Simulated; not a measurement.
# Gd2Au2K2O6F, PBE: a self-consistent calculation at fixed positions

Program: an electronic-structure code (development build), plane waves with its own PAW datasets. The cell is a crystal's, with a point defect. It was generated, and needn't be a real material.

## Input

Lengths are in Å, energies in eV and positions fractional. Keys for the starting density, mixing and convergence are left out.

```yaml
crystal:
  lattice:
    - [0.049517, 4.001232, 0.110495]
    - [6.716333, -1.918157, -0.001542]
    - [1.830068, -0.177281, -7.124085]
  atoms:
    - { symbol: Gd, position: [0.665708, 0.299311, 0.922353], spin: 7.0 }
    - { symbol: Gd, position: [0.366198, 0.692114, 0.08636], spin: -7.0 }
    - { symbol: Au, position: [0.021091, 0.013209, 0.219643] }
    - { symbol: Au, position: [0.99867, 0.988803, 0.773726] }
    - { symbol: K, position: [0.346226, 0.713691, 0.565267] }
    - { symbol: K, position: [0.643967, 0.290087, 0.434851] }
    - { symbol: O, position: [0.829014, 0.657077, 0.871442] }
    - { symbol: O, position: [0.163566, 0.339631, 0.131996] }
    - { symbol: O, position: [0.486843, 0.987615, 0.806749] }
    - { symbol: O, position: [0.508221, 0.018025, 0.185956] }
    - { symbol: O, position: [0.145264, 0.316173, 0.732471] }
    - { symbol: O, position: [0.842987, 0.692649, 0.274687] }
    - { symbol: F, position: [0.048764, 0.048746, 0.479387] }
kpoints:
  mp_grid: { grid: [5, 3, 3], shift: [0.5, 0.5, 0.5] }
magnetization:
  spin_polarized: true
scf:
  occupations: { method: fermi_dirac }
hamiltonian:
  pseudopotentials: { kind: paw }
  xc: pbe
basis:
  ecutwfc: 420
```

## Result

- Free energy: -52255.7147 eV per cell, -4019.6704 eV per atom (its zero depends on the PAW datasets)
- Energy extrapolated to zero smearing: -52255.6605 eV per cell
- Valence electrons: 135
- k-points at the start of the run: 23
- Spin: collinear
- Total spin moment of the cell: about 0.0 μB

Electrons near each atom are the smooth valence density's integral over a sphere (radii in Å: Gd 1.40, Au 1.40, K 1.40, O 0.95, F 0.96). The spheres may overlap, only waves up to 11 Å⁻¹ are summed, and the values aren't ionic charges. The spin moments are the program's own, from other spheres that don't overlap.

| Atom | Electrons | Spin moment, μB |
|---|---|---|
| Gd 1 | 15.72 | 6.80 |
| Gd 2 | 15.68 | -6.78 |
| Au 3 | 18.32 | 0.00 |
| Au 4 | 18.17 | 0.00 |
| K 5 | 7.87 | 0.00 |
| K 6 | 7.90 | 0.00 |
| O 7 | 5.60 | 0.00 |
| O 8 | 5.62 | 0.00 |
| O 9 | 5.73 | 0.00 |
| O 10 | 5.75 | 0.00 |
| O 11 | 5.60 | 0.00 |
| O 12 | 5.62 | 0.00 |
| F 13 | 6.81 | 0.00 |

Long-wave Fourier components of the smooth valence density, as its integral over the cell times exp(-iG·r), in electrons:

| h k l | d, Å | Re | Im |
|---|---|---|---|
| 0 0 1 | 7.130 | 23.0 | -1.42 |
| 0 1 0 | 6.539 | 27.0 | -2.65 |
| 0 1 1 | 5.533 | 2.30 | 0.73 |
| 0 1 -1 | 4.325 | -12.3 | 1.21 |
| 1 0 0 | 3.862 | 12.5 | -2.08 |
| 1 -1 0 | 3.782 | 11.8 | 0.00 |
| 0 0 2 | 3.565 | -16.3 | -0.07 |
| 1 -1 -1 | 3.525 | -11.4 | 3.52 |
| 0 1 2 | 3.507 | -12.3 | -1.94 |
| 1 0 1 | 3.422 | -12.9 | 3.87 |
| 1 0 -1 | 3.370 | -2.60 | 2.04 |
| 0 2 1 | 3.289 | -16.0 | 2.30 |
| 0 2 0 | 3.269 | 0.80 | -4.30 |
| 1 -1 1 | 3.184 | -3.44 | -0.97 |

This state isn't known to be the ground state.
